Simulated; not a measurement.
# O4S2Sc4, r2SCAN: a self-consistent calculation at fixed positions

Program: an electronic-structure code (development build), plane waves with its own PAW datasets. The cell is a slab in vacuum. It was generated, and needn't be a real material.

## Input

Lengths are in Å, energies in eV and positions fractional. Keys for the starting density, mixing and convergence are left out.

```yaml
crystal:
  lattice:
    - [25.334687, 0.0, 0.0]
    - [-0.30128, -3.489911, 0.0]
    - [0.0, 0.0, 13.127885]
  atoms:
    - { symbol: O, position: [0.854026, 0.396168, 0.031933] }
    - { symbol: O, position: [0.598614, 0.827292, 0.071419] }
    - { symbol: O, position: [0.037817, 0.559863, 0.109659] }
    - { symbol: O, position: [0.77937, 0.832466, 0.093064] }
    - { symbol: S, position: [0.936965, 0.953769, 0.002969] }
    - { symbol: S, position: [0.193348, 0.127128, 0.039408] }
    - { symbol: Sc, position: [0.767397, 0.373402, 0.009565] }
    - { symbol: Sc, position: [0.517977, 0.694642, 0.034268] }
    - { symbol: Sc, position: [0.115933, 0.510061, 0.113335] }
    - { symbol: Sc, position: [0.366195, 0.680867, 0.01235] }
kpoints:
  mp_grid: { grid: [1, 5, 1], shift: [0.0, 0.5, 0.0] }
magnetization:
  spin_polarized: false
scf:
  occupations: { method: fermi_dirac }
  lower_state_search: "off"
hamiltonian:
  pseudopotentials: { kind: paw }
  xc: r2scan
basis:
  ecutwfc: 500
```

## Result

- Free energy: -12634.6610 eV per cell, -1263.4661 eV per atom (its zero depends on the PAW datasets)
- Energy extrapolated to zero smearing: -12634.4428 eV per cell
- Valence electrons: 80
- k-points at the start of the run: 3
- Spin: not polarised

Electrons near each atom are the smooth valence density's integral over a sphere (radii in Å: O 0.95, S 1.32, Sc 1.40). The spheres may overlap, only waves up to 11 Å⁻¹ are summed, and the values aren't ionic charges.

| Atom | Electrons |
|---|---|
| O 1 | 5.27 |
| O 2 | 5.38 |
| O 3 | 5.42 |
| O 4 | 5.53 |
| S 5 | 4.56 |
| S 6 | 5.08 |
| Sc 7 | 9.61 |
| Sc 8 | 9.29 |
| Sc 9 | 9.43 |
| Sc 10 | 9.17 |

Long-wave Fourier components of the smooth valence density, as its integral over the cell times exp(-iG·r), in electrons:

| h k l | d, Å | Re | Im |
|---|---|---|---|
| 1 0 0 | 25.241 | 4.69 | 6.21 |
| 0 0 1 | 13.128 | 71.4 | -23.3 |
| 2 0 0 | 12.620 | 0.00 | -0.24 |
| 1 0 1 | 11.647 | 1.51 | 1.07 |
| 1 0 -1 | 11.647 | 2.09 | 12.6 |
| 2 0 1 | 9.098 | -9.49 | 1.00 |
| 2 0 -1 | 9.098 | 7.82 | 4.67 |
| 3 0 0 | 8.414 | -15.2 | -12.6 |
| 3 0 1 | 7.084 | -20.7 | -4.48 |
| 3 0 -1 | 7.084 | -6.94 | -14.8 |
| 0 0 2 | 6.564 | 50.2 | -36.6 |
| 1 0 2 | 6.353 | -4.08 | 0.72 |
| 1 0 -2 | 6.353 | -5.55 | 15.2 |
| 4 0 0 | 6.310 | -2.80 | -16.9 |

This state isn't known to be the ground state.
